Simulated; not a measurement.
# Br3Y3Mg3, r2SCAN: a self-consistent calculation at fixed positions

Program: an electronic-structure code (development build), plane waves with its own PAW datasets. The cell is a known structure type with other elements put in, at an estimated volume. It was generated, and needn't be a real material.

## Input

Lengths are in Å, energies in eV and positions fractional. Keys for the starting density, mixing and convergence are left out.

```yaml
crystal:
  lattice:
    - [3.84443, 6.658747, 0.0]
    - [-3.84443, 6.658747, 0.0]
    - [0.0, 0.0, 4.711155]
  atoms:
    - { symbol: Br, position: [0.3333, 0.3334, 0.5] }
    - { symbol: Br, position: [0.6667, 0.6666, 0.5] }
    - { symbol: "Y", position: [0.5712, 0.4288, 0.0] }
    - { symbol: "Y", position: [0.4288, 0.0, 0.0] }
    - { symbol: "Y", position: [0.0, 0.5712, 0.0] }
    - { symbol: Br, position: [0.0, 0.0, 0.0] }
    - { symbol: Mg, position: [0.2442, 0.7558, 0.5] }
    - { symbol: Mg, position: [0.7558, 0.0, 0.5] }
    - { symbol: Mg, position: [0.0, 0.2442, 0.5] }
kpoints:
  mp_grid: { grid: [3, 3, 4], shift: [0.0, 0.0, 0.0] }
magnetization:
  spin_polarized: false
scf:
  occupations: { method: tetrahedron }
  lower_state_search: "off"
hamiltonian:
  pseudopotentials: { kind: paw }
  xc: r2scan
basis:
  ecutwfc: 500
```

## Result

- Free energy: -25738.6817 eV per cell, -2859.8535 eV per atom (its zero depends on the PAW datasets)
- Valence electrons: 84
- k-points at the start of the run: 12
- Spin: not polarised

Electrons near each atom are the smooth valence density's integral over a sphere (radii in Å: Br 1.40, Y 1.40, Mg 1.40). The spheres may overlap, only waves up to 11 Å⁻¹ are summed, and the values aren't ionic charges.

| Atom | Electrons |
|---|---|
| Br 1 | 6.10 |
| Br 2 | 6.10 |
| Y 3 | 8.74 |
| Y 4 | 8.74 |
| Y 5 | 8.74 |
| Br 6 | 6.10 |
| Mg 7 | 8.82 |
| Mg 8 | 8.82 |
| Mg 9 | 8.82 |

Long-wave Fourier components of the smooth valence density, as its integral over the cell times exp(-iG·r), in electrons:

| h k l | d, Å | Re | Im |
|---|---|---|---|
| 0 1 0 | 6.659 | 2.53 | 0.00 |
| 1 1 0 | 6.659 | 2.54 | 0.00 |
| 1 0 0 | 6.659 | 2.54 | 0.00 |
| 0 0 1 | 4.711 | -6.70 | 0.00 |
| 0 1 1 | 3.846 | -5.59 | 0.00 |
| 0 1 -1 | 3.846 | -5.59 | 0.00 |
| 1 0 1 | 3.846 | -5.59 | 0.00 |
| 1 0 -1 | 3.846 | -5.59 | 0.00 |
| 1 1 1 | 3.846 | -5.59 | 0.00 |
| 1 1 -1 | 3.846 | -5.59 | 0.00 |
| 1 2 0 | 3.844 | -3.10 | 4.32 |
| 1 -1 0 | 3.844 | -3.10 | 4.32 |
| 2 1 0 | 3.844 | -3.10 | -4.32 |
| 0 2 0 | 3.329 | 5.52 | 0.00 |

This state isn't known to be the ground state.
